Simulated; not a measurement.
# Gd8O8, PBE: a self-consistent calculation at fixed positions

Program: an electronic-structure code (development build), plane waves with its own PAW datasets. The cell is strained, with displaced atoms. It was generated, and needn't be a real material.

## Input

Lengths are in Å, energies in eV and positions fractional. Keys for the starting density, mixing and convergence are left out.

```yaml
crystal:
  lattice:
    - [-0.059551, 5.510403, 5.531163]
    - [5.151684, -0.053714, 5.525325]
    - [5.123376, 5.476258, -0.025405]
  atoms:
    - { symbol: Gd, position: [0.000225, 0.993646, 0.011906] }
    - { symbol: Gd, position: [0.014626, 0.986833, 0.514043] }
    - { symbol: Gd, position: [0.995314, 0.516028, 0.989275] }
    - { symbol: Gd, position: [0.995057, 0.504738, 0.50923] }
    - { symbol: Gd, position: [0.495621, 0.993373, 0.992948] }
    - { symbol: Gd, position: [0.491141, 0.009739, 0.490703] }
    - { symbol: Gd, position: [0.488872, 0.50092, 0.999362] }
    - { symbol: Gd, position: [0.500118, 0.508089, 0.511614] }
    - { symbol: O, position: [0.127692, 0.110795, 0.122487] }
    - { symbol: O, position: [0.109336, 0.12567, 0.634317] }
    - { symbol: O, position: [0.11323, 0.621607, 0.152358] }
    - { symbol: O, position: [0.12998, 0.620851, 0.620369] }
    - { symbol: O, position: [0.629236, 0.121405, 0.135773] }
    - { symbol: O, position: [0.639667, 0.110813, 0.610689] }
    - { symbol: O, position: [0.622076, 0.630385, 0.124703] }
    - { symbol: O, position: [0.623748, 0.643002, 0.597211] }
kpoints:
  mp_grid: { grid: [3, 3, 3], shift: [0.5, 0.5, 0.0] }
magnetization:
  spin_polarized: false
scf:
  occupations: { method: fermi_dirac }
  lower_state_search: "off"
hamiltonian:
  pseudopotentials: { kind: paw }
  xc: pbe
basis:
  ecutwfc: 420
```

## Result

- Free energy: -79166.4595 eV per cell, -4947.9037 eV per atom (its zero depends on the PAW datasets)
- Energy extrapolated to zero smearing: -79163.3100 eV per cell
- Valence electrons: 192
- k-points at the start of the run: 14
- Spin: not polarised

Electrons near each atom are the smooth valence density's integral over a sphere (radii in Å: Gd 1.40, O 0.95). The spheres may overlap, only waves up to 11 Å⁻¹ are summed, and the values aren't ionic charges.

| Atom | Electrons |
|---|---|
| Gd 1 | 15.99 |
| Gd 2 | 15.99 |
| Gd 3 | 15.92 |
| Gd 4 | 16.01 |
| Gd 5 | 15.93 |
| Gd 6 | 16.00 |
| Gd 7 | 15.89 |
| Gd 8 | 15.99 |
| O 9 | 5.64 |
| O 10 | 5.67 |
| O 11 | 5.67 |
| O 12 | 5.69 |
| O 13 | 5.65 |
| O 14 | 5.62 |
| O 15 | 5.64 |
| O 16 | 5.68 |

Long-wave Fourier components of the smooth valence density, as its integral over the cell times exp(-iG·r), in electrons:

| h k l | d, Å | Re | Im |
|---|---|---|---|
| 1 0 0 | 6.277 | 0.83 | -2.00 |
| 0 1 0 | 6.266 | 1.25 | 5.69 |
| 0 0 1 | 6.221 | -1.76 | 1.30 |
| 1 1 1 | 6.182 | 1.10 | 1.27 |
| 1 1 0 | 5.541 | -0.19 | 0.78 |
| 1 0 1 | 5.520 | 0.75 | 1.90 |
| 0 1 1 | 5.167 | 1.13 | -1.81 |
| 0 1 -1 | 3.917 | 0.23 | 1.97 |
| 2 1 1 | 3.903 | 0.25 | -1.22 |
| 1 -1 0 | 3.803 | -0.04 | -2.73 |
| 1 0 -1 | 3.790 | -0.21 | -1.87 |
| 1 2 1 | 3.768 | 0.09 | -6.37 |
| 1 1 2 | 3.741 | -0.36 | -10.3 |
| 1 -1 1 | 3.326 | -0.34 | 1.25 |

This state isn't known to be the ground state.
